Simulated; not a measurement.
# Bi2HTe2S2, PBEsol: a self-consistent calculation at fixed positions

Program: an electronic-structure code (development build), plane waves with its own PAW datasets. The cell is a known structure type with other elements put in, then strained and with its atoms displaced. It was generated, and needn't be a real material.

## Input

Lengths are in Å, energies in eV and positions fractional. Keys for the starting density, mixing and convergence are left out.

```yaml
crystal:
  lattice:
    - [1.997389, 3.598066, 0.13138]
    - [-2.063187, 3.636054, 0.03362]
    - [0.330337, -2.110846, 12.946118]
  atoms:
    - { symbol: Bi, position: [0.592763, 0.580725, 0.745858] }
    - { symbol: Bi, position: [0.421681, 0.434338, 0.261395] }
    - { symbol: H, position: [0.988236, 0.019542, 0.997825] }
    - { symbol: Te, position: [0.882964, 0.875337, 0.615269] }
    - { symbol: Te, position: [0.131259, 0.133832, 0.383245] }
    - { symbol: S, position: [0.289873, 0.28561, 0.872221] }
    - { symbol: S, position: [0.69816, 0.723255, 0.131909] }
kpoints:
  mp_grid: { grid: [5, 5, 2], shift: [0.0, 0.5, 0.5] }
magnetization:
  spin_polarized: false
scf:
  occupations: { method: gaussian, width: 0.0216 }
  lower_state_search: "off"
hamiltonian:
  pseudopotentials: { kind: paw }
  xc: pbesol
basis:
  ecutwfc: 420
```

## Result

- Free energy: -40069.7526 eV per cell, -5724.2504 eV per atom (its zero depends on the PAW datasets)
- Energy extrapolated to zero smearing: -40069.7515 eV per cell
- Valence electrons: 75
- k-points at the start of the run: 25
- Spin: not polarised

Electrons near each atom are the smooth valence density's integral over a sphere (radii in Å: Bi 1.40, H 0.66, Te 1.40, S 1.32). The spheres may overlap, only waves up to 11 Å⁻¹ are summed, and the values aren't ionic charges.

| Atom | Electrons |
|---|---|
| Bi 1 | 12.74 |
| Bi 2 | 12.78 |
| H 3 | 0.35 |
| Te 4 | 14.11 |
| Te 5 | 14.16 |
| S 6 | 5.03 |
| S 7 | 5.02 |

Long-wave Fourier components of the smooth valence density, as its integral over the cell times exp(-iG·r), in electrons:

| h k l | d, Å | Re | Im |
|---|---|---|---|
| 0 0 1 | 12.979 | -15.6 | -0.16 |
| 0 0 2 | 6.490 | -21.7 | 1.18 |
| 0 0 3 | 4.327 | 11.5 | 0.26 |
| 1 1 0 | 3.583 | 4.20 | -0.99 |
| 1 1 -1 | 3.583 | -2.51 | -0.12 |
| 0 1 0 | 3.547 | -2.39 | 0.31 |
| 0 1 -1 | 3.522 | 3.29 | -0.19 |
| 1 0 0 | 3.514 | -1.79 | 0.00 |
| 1 0 -1 | 3.414 | 3.54 | -0.41 |
| 1 0 1 | 3.370 | -25.0 | 1.51 |
| 1 1 1 | 3.338 | -4.48 | -0.70 |
| 1 1 -2 | 3.337 | -24.5 | 2.11 |
| 0 1 1 | 3.329 | -23.1 | 0.78 |
| 0 1 -2 | 3.268 | -3.65 | 0.38 |

This state isn't known to be the ground state.
